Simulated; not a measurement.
# Bi2VF6, PBE: a self-consistent calculation at fixed positions

Program: an electronic-structure code (development build), plane waves with its own PAW datasets. The cell is a known structure type with other elements put in, then strained and with its atoms displaced. It was generated, and needn't be a real material.

## Input

Lengths are in Å, energies in eV and positions fractional. Keys for the starting density, mixing and convergence are left out.

```yaml
crystal:
  lattice:
    - [3.160801, 5.557673, 0.041866]
    - [-3.224327, 5.59435, 0.049378]
    - [-0.004298, 0.030139, 3.616286]
  atoms:
    - { symbol: Bi, position: [0.296315, 0.361846, 0.459378] }
    - { symbol: Bi, position: [0.672984, 0.682048, 0.535981] }
    - { symbol: V, position: [0.036843, 0.976441, 0.973194] }
    - { symbol: F, position: [0.257419, 0.755414, 0.490153] }
    - { symbol: F, position: [0.782598, 0.957577, 0.457109] }
    - { symbol: F, position: [0.000172, 0.247914, 0.479944] }
    - { symbol: F, position: [0.679831, 0.357508, 0.02452] }
    - { symbol: F, position: [0.379925, 0.985172, 0.95551] }
    - { symbol: F, position: [0.011434, 0.669505, 0.063167] }
kpoints:
  mp_grid: { grid: [3, 3, 5], shift: [0.0, 0.0, 0.0] }
magnetization:
  spin_polarized: false
scf:
  occupations: { method: cold, width: 0.1518 }
  lower_state_search: "off"
hamiltonian:
  pseudopotentials: { kind: paw }
  xc: pbe
basis:
  ecutwfc: 420
```

## Result

- Free energy: -32553.5905 eV per cell, -3617.0656 eV per atom (its zero depends on the PAW datasets)
- Energy extrapolated to zero smearing: -32553.5772 eV per cell
- Valence electrons: 85
- k-points at the start of the run: 23
- Spin: not polarised

Electrons near each atom are the smooth valence density's integral over a sphere (radii in Å: Bi 1.40, V 1.40, F 0.96). The spheres may overlap, only waves up to 11 Å⁻¹ are summed, and the values aren't ionic charges.

| Atom | Electrons |
|---|---|
| Bi 1 | 12.55 |
| Bi 2 | 12.56 |
| V 3 | 11.63 |
| F 4 | 6.69 |
| F 5 | 6.69 |
| F 6 | 6.67 |
| F 7 | 6.63 |
| F 8 | 6.67 |
| F 9 | 6.70 |

Long-wave Fourier components of the smooth valence density, as its integral over the cell times exp(-iG·r), in electrons:

| h k l | d, Å | Re | Im |
|---|---|---|---|
| 1 1 0 | 5.575 | 2.59 | -1.34 |
| 0 1 0 | 5.568 | 4.02 | 6.23 |
| 1 0 0 | 5.514 | 8.20 | -2.46 |
| 0 0 1 | 3.616 | -9.16 | -2.95 |
| 1 2 0 | 3.228 | 7.34 | -4.22 |
| 2 1 0 | 3.196 | 14.9 | 4.26 |
| 1 -1 0 | 3.192 | 10.9 | -2.00 |
| 1 1 1 | 3.057 | 18.4 | -0.87 |
| 0 1 1 | 3.047 | 7.98 | 2.78 |
| 1 0 1 | 3.032 | 5.88 | -2.83 |
| 0 1 -1 | 3.019 | 12.4 | -4.21 |
| 1 0 -1 | 3.015 | 6.57 | 2.46 |
| 1 1 -1 | 3.011 | 4.72 | -1.21 |
| 2 2 0 | 2.788 | -1.73 | -3.73 |

This state isn't known to be the ground state.
